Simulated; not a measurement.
# Mn2Si2Se2, r2SCAN: a self-consistent calculation at fixed positions

Program: an electronic-structure code (development build), plane waves with its own PAW datasets. The cell is a known structure type with other elements put in, then strained and with its atoms displaced. It was generated, and needn't be a real material.

## Input

Lengths are in Å, energies in eV and positions fractional. Keys for the starting density, mixing and convergence are left out.

```yaml
crystal:
  lattice:
    - [3.368236, -0.001076, -0.017234]
    - [-0.001076, 3.363238, -0.00272]
    - [-0.039502, -0.006235, 7.702105]
  atoms:
    - { symbol: Mn, position: [0.018959, 0.492427, 0.25012] }
    - { symbol: Mn, position: [0.471199, 0.035854, 0.744462] }
    - { symbol: Si, position: [0.005009, 0.021703, 0.994894] }
    - { symbol: Si, position: [0.490334, 0.481528, 0.012426] }
    - { symbol: Se, position: [0.022466, 0.498032, 0.629116] }
    - { symbol: Se, position: [0.505071, 0.996413, 0.376245] }
kpoints:
  mp_grid: { grid: [5, 5, 3], shift: [0.0, 0.0, 0.0] }
magnetization:
  spin_polarized: false
scf:
  occupations: { method: fermi_dirac }
  lower_state_search: "off"
hamiltonian:
  pseudopotentials: { kind: paw }
  xc: r2scan
basis:
  ecutwfc: 500
```

## Result

- Free energy: -20040.6166 eV per cell, -3340.1028 eV per atom (its zero depends on the PAW datasets)
- Energy extrapolated to zero smearing: -20040.5173 eV per cell
- Valence electrons: 70
- k-points at the start of the run: 38
- Spin: not polarised

Electrons near each atom are the smooth valence density's integral over a sphere (radii in Å: Mn 1.40, Si 1.40, Se 1.40). The spheres may overlap, only waves up to 11 Å⁻¹ are summed, and the values aren't ionic charges.

| Atom | Electrons |
|---|---|
| Mn 1 | 14.72 |
| Mn 2 | 14.73 |
| Si 3 | 3.84 |
| Si 4 | 3.86 |
| Se 5 | 15.18 |
| Se 6 | 15.12 |

Long-wave Fourier components of the smooth valence density, as its integral over the cell times exp(-iG·r), in electrons:

| h k l | d, Å | Re | Im |
|---|---|---|---|
| 0 0 1 | 7.702 | -14.8 | 0.19 |
| 0 0 2 | 3.851 | -20.5 | -0.98 |
| 1 0 0 | 3.368 | 0.00 | -4.82 |
| 0 1 0 | 3.363 | -0.29 | -3.35 |
| 1 0 -1 | 3.098 | -1.35 | 5.93 |
| 0 1 -1 | 3.084 | -2.78 | -5.64 |
| 0 1 1 | 3.080 | 1.54 | 4.97 |
| 1 0 1 | 3.074 | 2.75 | -4.39 |
| 0 0 3 | 2.567 | 16.1 | -0.77 |
| 1 0 -2 | 2.548 | 1.05 | 21.4 |
| 0 1 -2 | 2.535 | 1.39 | -16.5 |
| 0 1 2 | 2.531 | 0.41 | 21.3 |
| 1 0 2 | 2.522 | -2.53 | -15.6 |
| 1 -1 0 | 2.381 | -34.1 | -0.15 |

This state isn't known to be the ground state.
